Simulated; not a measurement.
# O8As2Dy2, PBE: a self-consistent calculation at fixed positions

Program: an electronic-structure code (development build), plane waves with its own PAW datasets. The cell is a slab in vacuum. It was generated, and needn't be a real material.

## Input

Lengths are in Å, energies in eV and positions fractional. Keys for the starting density, mixing and convergence are left out.

```yaml
crystal:
  lattice:
    - [5.947999, 0.0, 0.0]
    - [-1.422062, -5.715355, 0.0]
    - [0.0, 0.0, 11.62928]
  atoms:
    - { symbol: O, position: [0.480547, 0.875718, 0.285689] }
    - { symbol: O, position: [0.039627, 0.989071, 0.300573] }
    - { symbol: O, position: [0.117308, 0.505514, 0.283084] }
    - { symbol: O, position: [0.398681, 0.615789, 0.062326] }
    - { symbol: O, position: [0.430761, 0.155286, 0.106035] }
    - { symbol: O, position: [0.548795, 0.459104, 0.345729] }
    - { symbol: O, position: [0.789015, 0.552223, 0.114685] }
    - { symbol: O, position: [0.93389, 0.091849, 0.094966] }
    - { symbol: As, position: [0.397124, 0.620543, 0.355151] }
    - { symbol: As, position: [0.570692, 0.444412, 0.053191] }
    - { symbol: Dy, position: [0.188066, 0.852096, 0.140935] }
    - { symbol: Dy, position: [0.769711, 0.223804, 0.241395] }
kpoints:
  mp_grid: { grid: [3, 3, 1], shift: [0.0, 0.0, 0.0] }
magnetization:
  spin_polarized: false
scf:
  occupations: { method: fermi_dirac }
  lower_state_search: "off"
hamiltonian:
  pseudopotentials: { kind: paw }
  xc: pbe
basis:
  ecutwfc: 420
```

## Result

- Free energy: -35450.8386 eV per cell, -2954.2365 eV per atom (its zero depends on the PAW datasets)
- Energy extrapolated to zero smearing: -35450.0928 eV per cell
- Valence electrons: 118
- k-points at the start of the run: 5
- Spin: not polarised

Electrons near each atom are the smooth valence density's integral over a sphere (radii in Å: O 0.95, As 1.40, Dy 1.40). The spheres may overlap, only waves up to 11 Å⁻¹ are summed, and the values aren't ionic charges.

| Atom | Electrons |
|---|---|
| O 1 | 5.78 |
| O 2 | 5.38 |
| O 3 | 5.61 |
| O 4 | 5.83 |
| O 5 | 5.72 |
| O 6 | 6.06 |
| O 7 | 6.05 |
| O 8 | 5.44 |
| As 9 | 16.68 |
| As 10 | 16.95 |
| Dy 11 | 17.95 |
| Dy 12 | 17.82 |

Long-wave Fourier components of the smooth valence density, as its integral over the cell times exp(-iG·r), in electrons:

| h k l | d, Å | Re | Im |
|---|---|---|---|
| 0 0 1 | 11.629 | 29.7 | -85.3 |
| 0 0 2 | 5.815 | -22.0 | -21.0 |
| 1 0 0 | 5.772 | -17.7 | -3.30 |
| 0 1 0 | 5.715 | -11.5 | 2.19 |
| 1 0 1 | 5.170 | -3.59 | 8.76 |
| 1 0 -1 | 5.170 | 0.13 | -3.85 |
| 0 1 1 | 5.129 | 1.62 | -1.63 |
| 0 1 -1 | 5.129 | 0.29 | -5.50 |
| 1 -1 0 | 4.663 | -7.78 | -4.32 |
| 1 -1 1 | 4.328 | 2.43 | -7.51 |
| 1 -1 -1 | 4.328 | 0.59 | -36.1 |
| 1 0 2 | 4.096 | -10.8 | -12.2 |
| 1 0 -2 | 4.096 | -13.8 | 5.26 |
| 0 1 2 | 4.076 | -16.1 | -7.36 |

This state isn't known to be the ground state.
